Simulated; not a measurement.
# O4Cl2Cd2Bi2, a composed functional: a self-consistent calculation at fixed positions

Program: an electronic-structure code (development build), plane waves with its own PAW datasets. The cell is a known structure type with other elements put in, at an estimated volume, with no exact symmetry. It was generated, and needn't be a real material.

## Input

Lengths are in Å, energies in eV and positions fractional. Keys for the starting density, mixing and convergence are left out.

```yaml
crystal:
  lattice:
    - [7.30306929, 0.21037591, 0.2711283]
    - [0.11477598, 4.15535, 0.06113289]
    - [-0.95346895, 0.05409969, 5.82752111]
  atoms:
    - { symbol: O, position: [0.860939, 0.260174, 0.499486] }
    - { symbol: O, position: [0.141407, 0.744665, 0.491408] }
    - { symbol: O, position: [0.402011, 0.259393, 0.556105] }
    - { symbol: O, position: [0.594857, 0.737951, 0.453399] }
    - { symbol: Cl, position: [0.824246, 0.745564, 0.031299] }
    - { symbol: Cl, position: [0.18699, 0.229494, 0.976326] }
    - { symbol: Cd, position: [0.924052, 0.741969, 0.661674] }
    - { symbol: Cd, position: [0.09578, 0.237912, 0.328149] }
    - { symbol: Bi, position: [0.60663, 0.248852, 0.315184] }
    - { symbol: Bi, position: [0.416184, 0.747882, 0.689687] }
kpoints:
  mp_grid: { grid: [3, 4, 3], shift: [0.5, 0.5, 0.5] }
magnetization:
  spin_polarized: false
scf:
  occupations: { method: fermi_dirac }
  lower_state_search: "off"
hamiltonian:
  pseudopotentials: { kind: paw }
  xc: { exchange: { pbe: 0.37, b88: 0.63 }, correlation: lyp }
total_charge: 2
basis:
  ecutwfc: 420
```

## Result

- Free energy: -45802.7448 eV per cell, -4580.2745 eV per atom (its zero depends on the PAW datasets)
- Energy extrapolated to zero smearing: -45802.6157 eV per cell
- Valence electrons: 106
- k-points at the start of the run: 18
- Spin: not polarised

Electrons near each atom are the smooth valence density's integral over a sphere (radii in Å: O 0.95, Cl 1.28, Cd 1.40, Bi 1.40). The spheres may overlap, only waves up to 11 Å⁻¹ are summed, and the values aren't ionic charges.

| Atom | Electrons |
|---|---|
| O 1 | 5.64 |
| O 2 | 5.61 |
| O 3 | 5.63 |
| O 4 | 5.70 |
| Cl 5 | 6.11 |
| Cl 6 | 6.15 |
| Cd 7 | 18.80 |
| Cd 8 | 18.80 |
| Bi 9 | 12.74 |
| Bi 10 | 12.76 |

Long-wave Fourier components of the smooth valence density, as its integral over the cell times exp(-iG·r), in electrons:

| h k l | d, Å | Re | Im |
|---|---|---|---|
| 1 0 0 | 7.241 | 13.2 | -0.77 |
| 0 0 1 | 5.857 | -37.1 | -0.71 |
| 1 0 -1 | 4.863 | -1.36 | 0.65 |
| 1 0 1 | 4.298 | -1.91 | -1.34 |
| 0 1 0 | 4.149 | -0.36 | 0.06 |
| 1 1 0 | 3.697 | -10.1 | -1.27 |
| 2 0 0 | 3.621 | 16.6 | -2.20 |
| 1 -1 0 | 3.511 | 11.2 | -2.03 |
| 0 1 1 | 3.429 | -35.4 | -2.30 |
| 0 1 -1 | 3.344 | 37.5 | 0.97 |
| 2 0 -1 | 3.269 | 22.6 | -3.69 |
| 1 1 -1 | 3.185 | 4.53 | 0.09 |
| 1 -1 -1 | 3.128 | -4.34 | 2.21 |
| 1 1 1 | 3.070 | -15.1 | -1.26 |

This state isn't known to be the ground state.
